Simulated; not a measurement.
# Se20Hg5In10, a composed functional: a self-consistent calculation at fixed positions

Program: an electronic-structure code (development build), plane waves with its own PAW datasets. The cell is a slab in vacuum. It was generated, and needn't be a real material.

## Input

Lengths are in Å, energies in eV and positions fractional. Keys for the starting density, mixing and convergence are left out.

```yaml
crystal:
  lattice:
    - [7.15674, 0.0, 0.0]
    - [-2.508753, -5.34521, 0.0]
    - [0.0, 0.0, 42.89332677]
  atoms:
    - { symbol: Se, position: [0.917678, 0.179613, 0.2945295] }
    - { symbol: Se, position: [0.525708, 0.965173, 0.41733614] }
    - { symbol: Se, position: [0.113832, 0.737027, 0.54148457] }
    - { symbol: Se, position: [0.698857, 0.521242, 0.66606511] }
    - { symbol: Se, position: [0.308828, 0.312447, 0.79008933] }
    - { symbol: Se, position: [0.512692, 0.473954, 0.25650526] }
    - { symbol: Se, position: [0.104298, 0.272708, 0.38131934] }
    - { symbol: Se, position: [0.693602, 0.055639, 0.50329501] }
    - { symbol: Se, position: [0.278714, 0.830384, 0.62611039] }
    - { symbol: Se, position: [0.877576, 0.598666, 0.75139769] }
    - { symbol: Se, position: [0.151056, 0.836879, 0.22640233] }
    - { symbol: Se, position: [0.73878, 0.611765, 0.35102398] }
    - { symbol: Se, position: [0.33228, 0.419556, 0.47531674] }
    - { symbol: Se, position: [0.933833, 0.180435, 0.60239543] }
    - { symbol: Se, position: [0.523765, 0.966752, 0.72357949] }
    - { symbol: Se, position: [0.698374, 0.11575, 0.19816602] }
    - { symbol: Se, position: [0.300654, 0.898458, 0.32231358] }
    - { symbol: Se, position: [0.885594, 0.693267, 0.4467253] }
    - { symbol: Se, position: [0.465577, 0.457792, 0.5690701] }
    - { symbol: Se, position: [0.077875, 0.246157, 0.69366026] }
    - { symbol: Hg, position: [0.821882, 0.903469, 0.24504576] }
    - { symbol: Hg, position: [0.411329, 0.68549, 0.36687361] }
    - { symbol: Hg, position: [0.014056, 0.474213, 0.49287729] }
    - { symbol: Hg, position: [0.593507, 0.239778, 0.61523258] }
    - { symbol: Hg, position: [0.196858, 0.053027, 0.74017437] }
    - { symbol: In, position: [0.210598, 0.598248, 0.274616] }
    - { symbol: In, position: [0.81769, 0.380338, 0.39963738] }
    - { symbol: In, position: [0.396583, 0.156522, 0.52256298] }
    - { symbol: In, position: [0.998101, 0.955416, 0.64721087] }
    - { symbol: In, position: [0.595151, 0.731106, 0.77102779] }
    - { symbol: In, position: [0.613107, 0.284771, 0.3048545] }
    - { symbol: In, position: [0.205216, 0.085345, 0.43095527] }
    - { symbol: In, position: [0.799851, 0.869929, 0.55196877] }
    - { symbol: In, position: [0.398369, 0.639191, 0.6789871] }
    - { symbol: In, position: [0.990759, 0.41951, 0.80183398] }
kpoints:
  mp_grid: { grid: [3, 4, 1], shift: [0.0, 0.5, 0.0] }
magnetization:
  spin_polarized: false
scf:
  occupations: { method: gaussian, width: 0.2501 }
  lower_state_search: "off"
hamiltonian:
  pseudopotentials: { kind: paw }
  xc:
    exchange: { pbe: { weight: 1.0, kappa: 1.033, mu: 0.24 } }
    correlation: pbe
efield:
  axis: 3
  dipole_correction: true
  amplitude: 0.169
basis:
  ecutwfc: 420
```

## Result

- Free energy: -235122.0265 eV per cell, -6717.7722 eV per atom (its zero depends on the PAW datasets)
- Energy extrapolated to zero smearing: -235121.8621 eV per cell
- Valence electrons: 550
- k-points at the start of the run: 6
- Spin: not polarised

Electrons near each atom are the smooth valence density's integral over a sphere (radii in Å: Se 1.40, Hg 1.40, In 1.40). The spheres may overlap, only waves up to 11 Å⁻¹ are summed, and the values aren't ionic charges.

| Atom | Electrons |
|---|---|
| Se 1 | 15.07 |
| Se 2 | 15.03 |
| Se 3 | 15.06 |
| Se 4 | 15.03 |
| Se 5 | 15.06 |
| Se 6 | 15.01 |
| Se 7 | 15.09 |
| Se 8 | 15.06 |
| Se 9 | 15.02 |
| Se 10 | 14.99 |
| Se 11 | 14.81 |
| Se 12 | 15.01 |
| Se 13 | 15.05 |
| Se 14 | 15.04 |
| Se 15 | 15.01 |
| Se 16 | 14.62 |
| Se 17 | 15.09 |
| Se 18 | 15.04 |
| Se 19 | 15.01 |
| Se 20 | 15.11 |
| Hg 21 | 18.63 |
| Hg 22 | 18.68 |
| Hg 23 | 18.71 |
| Hg 24 | 18.64 |
| Hg 25 | 18.63 |
| In 26 | 11.47 |
| In 27 | 11.53 |
| In 28 | 11.52 |
| In 29 | 11.58 |
| In 30 | 11.43 |
| In 31 | 11.55 |
| In 32 | 11.47 |
| In 33 | 11.39 |
| In 34 | 11.48 |
| In 35 | 11.36 |

Long-wave Fourier components of the smooth valence density, as its integral over the cell times exp(-iG·r), in electrons:

| h k l | d, Å | Re | Im |
|---|---|---|---|
| 0 0 1 | 42.893 | -262 | 4.64 |
| 0 0 2 | 21.447 | -96.0 | 3.71 |
| 0 0 3 | 14.298 | 39.2 | -2.48 |
| 0 0 4 | 10.723 | 72.0 | -5.81 |
| 0 0 5 | 8.579 | 15.3 | -2.14 |
| 0 0 6 | 7.149 | -37.2 | 7.28 |
| 1 0 0 | 6.479 | 0.90 | -2.02 |
| 1 0 1 | 6.406 | 26.0 | 8.95 |
| 1 0 -1 | 6.406 | -21.8 | 0.52 |
| 1 0 2 | 6.202 | 19.8 | -0.17 |
| 1 0 -2 | 6.202 | -9.86 | -3.51 |
| 0 0 7 | 6.128 | -46.4 | 8.45 |
| 1 0 3 | 5.901 | -50.7 | -6.35 |
| 1 0 -3 | 5.901 | 4.25 | 0.49 |

This state isn't known to be the ground state.
